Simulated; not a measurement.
# PdCs2I6, PBE: a self-consistent calculation at fixed positions

Program: an electronic-structure code (development build), plane waves with its own PAW datasets. The cell is strained, with displaced atoms. It was generated, and needn't be a real material.

## Input

Lengths are in Å, energies in eV and positions fractional. Keys for the starting density, mixing and convergence are left out.

```yaml
crystal:
  lattice:
    - [0.025304, 6.176758, 5.620218]
    - [5.831374, 0.08338, 5.562142]
    - [5.85471, 6.142018, 0.060043]
  atoms:
    - { symbol: Pd, position: [0.98864, 0.023476, 0.992825] }
    - { symbol: Cs, position: [0.233965, 0.240296, 0.248507] }
    - { symbol: Cs, position: [0.735811, 0.770869, 0.731673] }
    - { symbol: I, position: [0.720243, 0.225195, 0.265961] }
    - { symbol: I, position: [0.231401, 0.767335, 0.218942] }
    - { symbol: I, position: [0.222342, 0.782285, 0.788017] }
    - { symbol: I, position: [0.765315, 0.236364, 0.759307] }
    - { symbol: I, position: [0.276376, 0.208837, 0.761544] }
    - { symbol: I, position: [0.757663, 0.761734, 0.234654] }
kpoints:
  mp_grid: { grid: [3, 3, 3], shift: [0.0, 0.0, 0.5] }
magnetization:
  spin_polarized: false
scf:
  occupations: { method: gaussian, width: 0.1335 }
  lower_state_search: "off"
hamiltonian:
  pseudopotentials: { kind: paw }
  xc: pbe
basis:
  ecutwfc: 420
```

## Result

- Free energy: -63398.6117 eV per cell, -7044.2902 eV per atom (its zero depends on the PAW datasets)
- Energy extrapolated to zero smearing: -63398.6021 eV per cell
- Valence electrons: 138
- k-points at the start of the run: 14
- Spin: not polarised

Electrons near each atom are the smooth valence density's integral over a sphere (radii in Å: Pd 1.40, Cs 1.40, I 1.40). The spheres may overlap, only waves up to 11 Å⁻¹ are summed, and the values aren't ionic charges.

| Atom | Electrons |
|---|---|
| Pd 1 | 17.19 |
| Cs 2 | 6.68 |
| Cs 3 | 6.68 |
| I 4 | 15.06 |
| I 5 | 15.04 |
| I 6 | 15.08 |
| I 7 | 15.05 |
| I 8 | 15.07 |
| I 9 | 15.04 |

Long-wave Fourier components of the smooth valence density, as its integral over the cell times exp(-iG·r), in electrons:

| h k l | d, Å | Re | Im |
|---|---|---|---|
| 1 1 1 | 6.787 | 28.1 | -0.42 |
| 1 0 0 | 6.751 | 17.6 | 1.40 |
| 0 0 1 | 6.695 | 24.0 | 0.59 |
| 0 1 0 | 6.662 | 30.7 | -2.13 |
| 1 0 1 | 6.117 | 32.6 | -4.92 |
| 0 1 1 | 5.830 | 33.0 | 8.13 |
| 1 1 0 | 5.560 | 31.0 | 2.85 |
| 1 1 2 | 4.237 | 0.89 | 3.33 |
| 1 -1 0 | 4.203 | -1.91 | -6.19 |
| 2 1 1 | 4.157 | -2.25 | 7.63 |
| 0 1 -1 | 4.074 | -1.09 | 0.02 |
| 1 2 1 | 4.024 | 0.60 | -1.66 |
| 1 0 -1 | 4.023 | -0.25 | -6.35 |
| 2 1 2 | 3.668 | 9.55 | 0.09 |

This state isn't known to be the ground state.
